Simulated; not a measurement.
# Li2S2Rb2, PBE: a self-consistent calculation at fixed positions

Program: an electronic-structure code (development build), plane waves with its own PAW datasets. The cell is strained, with displaced atoms. It was generated, and needn't be a real material.

## Input

Lengths are in Å, energies in eV and positions fractional. Keys for the starting density, mixing and convergence are left out.

```yaml
crystal:
  lattice:
    - [4.447633, 0.002013, -0.014826]
    - [0.002013, 4.567655, -0.012101]
    - [-0.024313, -0.019844, 7.311974]
  atoms:
    - { symbol: Li, position: [0.998971, 0.993266, 0.997217] }
    - { symbol: Li, position: [0.511551, 0.486976, 0.00146] }
    - { symbol: S, position: [0.995355, 0.511624, 0.182609] }
    - { symbol: S, position: [0.504729, 0.998033, 0.827473] }
    - { symbol: Rb, position: [0.003783, 0.499916, 0.654736] }
    - { symbol: Rb, position: [0.498086, 0.013515, 0.338142] }
kpoints:
  mp_grid: { grid: [4, 4, 3], shift: [0.0, 0.0, 0.5] }
magnetization:
  spin_polarized: false
scf:
  occupations: { method: fermi_dirac, width: 0.0654 }
  lower_state_search: "off"
hamiltonian:
  pseudopotentials: { kind: paw }
  xc: pbe
basis:
  ecutwfc: 420
```

## Result

- Free energy: -8755.3418 eV per cell, -1459.2236 eV per atom (its zero depends on the PAW datasets)
- Energy extrapolated to zero smearing: -8755.3418 eV per cell
- Valence electrons: 36
- k-points at the start of the run: 26
- Spin: not polarised

Electrons near each atom are the smooth valence density's integral over a sphere (radii in Å: Li 1.40, S 1.32, Rb 1.40). The spheres may overlap, only waves up to 11 Å⁻¹ are summed, and the values aren't ionic charges.

| Atom | Electrons |
|---|---|
| Li 1 | 2.69 |
| Li 2 | 2.68 |
| S 3 | 5.29 |
| S 4 | 5.29 |
| Rb 5 | 7.47 |
| Rb 6 | 7.48 |

Long-wave Fourier components of the smooth valence density, as the integral over the cell of the density times exp(-iG·r), in electrons:

| h k l | d, Å | Re | Im |
|---|---|---|---|
| 0 0 1 | 7.312 | 1.84 | -0.33 |
| 0 1 0 | 4.568 | 0.00 | -0.23 |
| 1 0 0 | 4.448 | 0.00 | 0.23 |
| 0 1 -1 | 3.883 | 0.61 | 2.36 |
| 0 1 1 | 3.865 | 0.27 | -1.76 |
| 1 0 -1 | 3.811 | -0.47 | -1.82 |
| 1 0 1 | 3.789 | -0.35 | 2.57 |
| 0 0 2 | 3.656 | -4.67 | 0.14 |
| 1 1 0 | 3.188 | -11.2 | 0.73 |
| 1 -1 0 | 3.185 | -11.2 | -0.87 |
| 1 1 -1 | 2.931 | 5.65 | -0.21 |
| 1 -1 -1 | 2.921 | 6.59 | -0.41 |
| 1 -1 1 | 2.919 | 5.10 | -0.10 |
| 1 1 1 | 2.913 | 6.09 | 0.14 |

This state isn't known to be the ground state.
